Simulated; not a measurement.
# NaCo2As2, r2SCAN with spin-orbit coupling: a self-consistent calculation at fixed positions

Program: an electronic-structure code (development build), plane waves with its own PAW datasets. The cell is a known structure type with other elements put in, at an estimated volume. It was generated, and needn't be a real material.

## Input

Lengths are in Å, energies in eV and positions fractional. Keys for the starting density, mixing and convergence are left out.

```yaml
crystal:
  lattice:
    - [3.60174, 0.0, 0.0]
    - [-1.80087, 3.1192, 0.0]
    - [-1.80087, 1.03973, 8.265894]
  atoms:
    - { symbol: Na, position: [0.0, 0.0, 0.0] }
    - { symbol: Co, position: [0.2103, 0.7897, 0.6309], spin: 3, spin_axis: [-0.21128, 0.12198, 0.96978] }
    - { symbol: Co, position: [0.7897, 0.2103, 0.3691], spin: -3, spin_axis: [-0.21128, 0.12198, 0.96978] }
    - { symbol: As, position: [0.4074, 0.5926, 0.2222] }
    - { symbol: As, position: [0.5926, 0.4074, 0.7778] }
kpoints:
  mp_grid: { grid: [6, 6, 2], shift: [0.5, 0.5, 0.0] }
magnetization:
  noncollinear: true
  spin_orbit: true
scf:
  occupations: { method: fermi_dirac }
hamiltonian:
  pseudopotentials: { kind: paw_fr }
  xc: r2scan
basis:
  ecutwfc: 500
```

## Result

- Free energy: -21470.7245 eV per cell, -4294.1449 eV per atom (its zero depends on the PAW datasets)
- Energy extrapolated to zero smearing: -21470.6655 eV per cell
- Valence electrons: 73
- k-points at the start of the run: 72
- Spin: spinor wavefunctions
- Total spin moment of the cell: about (0.0, 0.0, 0.0) μB

Electrons near each atom are the smooth valence density's integral over a sphere (radii in Å: Na 1.40, Co 1.39, As 1.40). The spheres may overlap, only waves up to 11 Å⁻¹ are summed, and the values aren't ionic charges. The spin moments are the program's own, under a smooth weight round each atom that overlaps its neighbours', so an atom can show some of a neighbour's spin and they needn't add up to the total.

| Atom | Electrons | Spin moment (x, y, z), μB |
|---|---|---|
| Na 1 | 8.43 | 0.00, 0.00, 0.00 |
| Co 2 | 16.36 | -0.35, 0.20, 1.58 |
| Co 3 | 16.36 | 0.35, -0.20, -1.58 |
| As 4 | 14.18 | -0.01, 0.01, 0.06 |
| As 5 | 14.18 | 0.01, -0.01, -0.06 |

Long-wave Fourier components of the smooth valence density, as its integral over the cell times exp(-iG·r), in electrons:

| h k l | d, Å | Re | Im |
|---|---|---|---|
| 0 0 1 | 8.266 | -8.67 | 0.00 |
| 0 0 2 | 4.133 | -17.2 | 0.00 |
| 0 1 0 | 3.095 | -4.26 | 0.00 |
| 1 0 0 | 3.095 | -4.26 | 0.00 |
| 1 -1 -1 | 3.095 | -4.23 | 0.00 |
| 0 1 1 | 3.025 | -7.37 | 0.00 |
| 1 0 -1 | 3.025 | -7.37 | 0.00 |
| 1 -1 0 | 3.025 | -7.40 | 0.00 |
| 0 1 -1 | 2.786 | 6.44 | 0.00 |
| 1 0 1 | 2.786 | 6.44 | 0.00 |
| 1 -1 -2 | 2.786 | 6.41 | 0.00 |
| 0 0 3 | 2.755 | 15.8 | 0.00 |
| 0 1 2 | 2.640 | 46.2 | 0.00 |
| 1 -1 1 | 2.640 | 46.1 | 0.00 |

This state isn't known to be the ground state.
